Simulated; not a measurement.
# URh3, r2SCAN +U: a self-consistent calculation at fixed positions

Program: an electronic-structure code (development build), plane waves with its own PAW datasets. The cell matches entry 1538854 of the Crystallography Open Database, at 1.015 times its volume per atom.

## Input

Lengths are in Å, energies in eV and positions fractional. Keys for the starting density, mixing and convergence are left out.

```yaml
crystal:
  lattice:
    - [4.01596565, 0.0, 0.0]
    - [0.0, 4.01596565, 0.0]
    - [0.0, 0.0, 4.01596565]
  atoms:
    - { symbol: U, position: [0.0, 0.0, 0.0] }
    - { symbol: Rh, position: [0.0, 0.5, 0.5] }
    - { symbol: Rh, position: [0.5, 0.0, 0.5] }
    - { symbol: Rh, position: [0.5, 0.5, 0.0] }
kpoints:
  mp_grid: { grid: [5, 5, 5], shift: [0.0, 0.0, 0.0] }
magnetization:
  spin_polarized: true
scf:
  occupations: { method: fermi_dirac, width: 0.0653 }
hamiltonian:
  pseudopotentials: { kind: paw }
  xc: r2scan
  hubbard:
    projectors: all-electron-ortho-atomic
    sites: [{ species: U, l: f, u_eff: 5.15 }]
basis:
  ecutwfc: 500
```

## Result

- Free energy: -33344.9653 eV per cell, -8336.2413 eV per atom (its zero depends on the PAW datasets)
- Energy extrapolated to zero smearing: -33344.9414 eV per cell
- Valence electrons: 65
- k-points at the start of the run: 63 (the crystal's symmetry wasn't imposed)
- Spin: collinear
- Total spin moment of the cell: about 1.7 μB

Electrons near each atom are the smooth valence density's integral over a sphere (radii in Å: U 1.40, Rh 1.40). The spheres may overlap, only waves up to 11 Å⁻¹ are summed, and the values aren't ionic charges. The spin moments are the program's own, from other spheres that don't overlap.

| Atom | Electrons | Spin moment, μB |
|---|---|---|
| U 1 | 11.10 | 1.89 |
| Rh 2 | 16.46 | -0.11 |
| Rh 3 | 16.48 | -0.09 |
| Rh 4 | 16.46 | -0.11 |

Eigenvalues of the Hubbard occupation matrices (spin up; spin down):

- U 1 5f: 0.03 0.06 0.06 0.07 0.07 0.99 0.99; 0.03 0.03 0.03 0.04 0.05 0.05 0.05

Long-wave Fourier components of the smooth valence density, as the integral over the cell of the density times exp(-iG·r), in electrons:

| h k l | d, Å | Re | Im |
|---|---|---|---|
| 0 0 1 | 4.016 | -5.01 | 0.00 |
| 0 1 0 | 4.016 | -5.03 | 0.00 |
| 1 0 0 | 4.016 | -5.01 | 0.00 |
| 0 1 1 | 2.840 | -5.31 | 0.00 |
| 0 1 -1 | 2.840 | -5.31 | 0.00 |
| 1 0 1 | 2.840 | -5.30 | 0.00 |
| 1 0 -1 | 2.840 | -5.30 | 0.00 |
| 1 1 0 | 2.840 | -5.31 | 0.00 |
| 1 -1 0 | 2.840 | -5.31 | 0.00 |
| 1 1 1 | 2.319 | 27.7 | 0.00 |
| 1 1 -1 | 2.319 | 27.7 | 0.00 |
| 1 -1 1 | 2.319 | 27.7 | 0.00 |
| 1 -1 -1 | 2.319 | 27.7 | 0.00 |
| 0 0 2 | 2.008 | 22.2 | 0.00 |

This state isn't known to be the ground state. An open f shell has many self-consistent states, and a run often ends in a higher one.
